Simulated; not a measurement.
# MgZnAg2, PBE: a self-consistent calculation at fixed positions

Program: an electronic-structure code (development build), plane waves with its own PAW datasets. The cell is strained, with displaced atoms. It was generated, and needn't be a real material.

## Input

Lengths are in Å, energies in eV and positions fractional. Keys for the starting density, mixing and convergence are left out.

```yaml
crystal:
  lattice:
    - [0.040874, 3.215889, 3.286984]
    - [3.137767, 0.118695, 3.209163]
    - [3.174654, 3.174954, 0.081809]
  atoms:
    - { symbol: Mg, position: [0.929369, 0.991766, 0.036184] }
    - { symbol: Zn, position: [0.525895, 0.459116, 0.541614] }
    - { symbol: Ag, position: [0.223281, 0.250303, 0.267431] }
    - { symbol: Ag, position: [0.74487, 0.740539, 0.782649] }
kpoints:
  mp_grid: { grid: [5, 5, 5], shift: [0.5, 0.5, 0.5] }
magnetization:
  spin_polarized: false
scf:
  occupations: { method: fermi_dirac, width: 0.053 }
  lower_state_search: "off"
hamiltonian:
  pseudopotentials: { kind: paw }
  xc: pbe
basis:
  ecutwfc: 420
```

## Result

- Free energy: -20424.1464 eV per cell, -5106.0366 eV per atom (its zero depends on the PAW datasets)
- Energy extrapolated to zero smearing: -20424.1392 eV per cell
- Valence electrons: 60
- k-points at the start of the run: 63
- Spin: not polarised

Electrons near each atom are the smooth valence density's integral over a sphere (radii in Å: Mg 1.40, Zn 1.40, Ag 1.40). The spheres may overlap, only waves up to 11 Å⁻¹ are summed, and the values aren't ionic charges.

| Atom | Electrons |
|---|---|
| Mg 1 | 9.24 |
| Zn 2 | 11.40 |
| Ag 3 | 18.24 |
| Ag 4 | 18.23 |

Long-wave Fourier components of the smooth valence density, as its integral over the cell times exp(-iG·r), in electrons:

| h k l | d, Å | Re | Im |
|---|---|---|---|
| 1 1 1 | 3.740 | -4.22 | 3.71 |
| 1 0 0 | 3.675 | -0.29 | 5.03 |
| 0 0 1 | 3.615 | -0.11 | 0.45 |
| 0 1 0 | 3.558 | -2.13 | -1.97 |
| 1 1 0 | 3.204 | -11.1 | 0.94 |
| 0 1 1 | 3.135 | -10.0 | 2.04 |
| 1 0 1 | 3.132 | -10.9 | -0.52 |
| 2 1 1 | 2.298 | 30.8 | 3.15 |
| 1 1 2 | 2.244 | 31.1 | -6.16 |
| 1 2 1 | 2.241 | 31.9 | 2.55 |
| 1 0 -1 | 2.240 | 30.2 | 9.37 |
| 1 -1 0 | 2.189 | 30.3 | 0.85 |
| 0 1 -1 | 2.186 | 30.0 | 8.47 |
| 2 2 1 | 1.956 | -0.19 | 4.58 |

This state isn't known to be the ground state.
